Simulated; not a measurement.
# PSc, PBE: a self-consistent calculation at fixed positions

Program: an electronic-structure code (development build), plane waves with its own PAW datasets. The cell matches entry 2310238 of the Crystallography Open Database, at 1.047 times its volume per atom.

## Input

Lengths are in Å, energies in eV and positions fractional. Keys for the starting density, mixing and convergence are left out.

```yaml
crystal:
  lattice:
    - [0.0, 2.696652, 2.696652]
    - [2.696652, 0.0, 2.696652]
    - [2.696652, 2.696652, 0.0]
  atoms:
    - { symbol: P, position: [0.5, 0.5, 0.5] }
    - { symbol: Sc, position: [0.0, 0.0, 0.0] }
kpoints:
  mp_grid: { grid: [6, 6, 6], shift: [0.0, 0.0, 0.0] }
magnetization:
  spin_polarized: false
scf:
  occupations: { method: methfessel_paxton, width: 0.1233 }
  lower_state_search: "off"
hamiltonian:
  pseudopotentials: { kind: paw }
  xc: pbe
basis:
  ecutwfc: 420
```

## Result

- Free energy: -2894.5021 eV per cell, -1447.2511 eV per atom (its zero depends on the PAW datasets)
- Energy extrapolated to zero smearing: -2894.5020 eV per cell
- Valence electrons: 16
- k-points at the start of the run: 16
- Spin: not polarised

Electrons near each atom are the smooth valence density's integral over a sphere (radii in Å: P 1.39, Sc 1.40). The spheres may overlap, only waves up to 11 Å⁻¹ are summed, and the values aren't ionic charges.

| Atom | Electrons |
|---|---|
| P 1 | 4.61 |
| Sc 2 | 9.52 |

Long-wave Fourier components of the smooth valence density, as its integral over the cell times exp(-iG·r), in electrons:

| h k l | d, Å | Re | Im |
|---|---|---|---|
| 0 0 1 | 3.114 | 4.49 | 0.00 |
| 0 1 0 | 3.114 | 4.49 | 0.00 |
| 1 0 0 | 3.114 | 4.49 | 0.00 |
| 1 1 1 | 3.114 | 4.49 | 0.00 |
| 0 1 1 | 2.697 | 7.09 | 0.00 |
| 1 0 1 | 2.697 | 7.09 | 0.00 |
| 1 1 0 | 2.697 | 7.09 | 0.00 |
| 0 1 -1 | 1.907 | 3.96 | 0.00 |
| 1 0 -1 | 1.907 | 3.96 | 0.00 |
| 1 1 2 | 1.907 | 3.96 | 0.00 |
| 1 -1 0 | 1.907 | 3.96 | 0.00 |
| 1 2 1 | 1.907 | 3.96 | 0.00 |
| 2 1 1 | 1.907 | 3.96 | 0.00 |
| 0 1 2 | 1.626 | 3.04 | 0.00 |

This state isn't known to be the ground state.
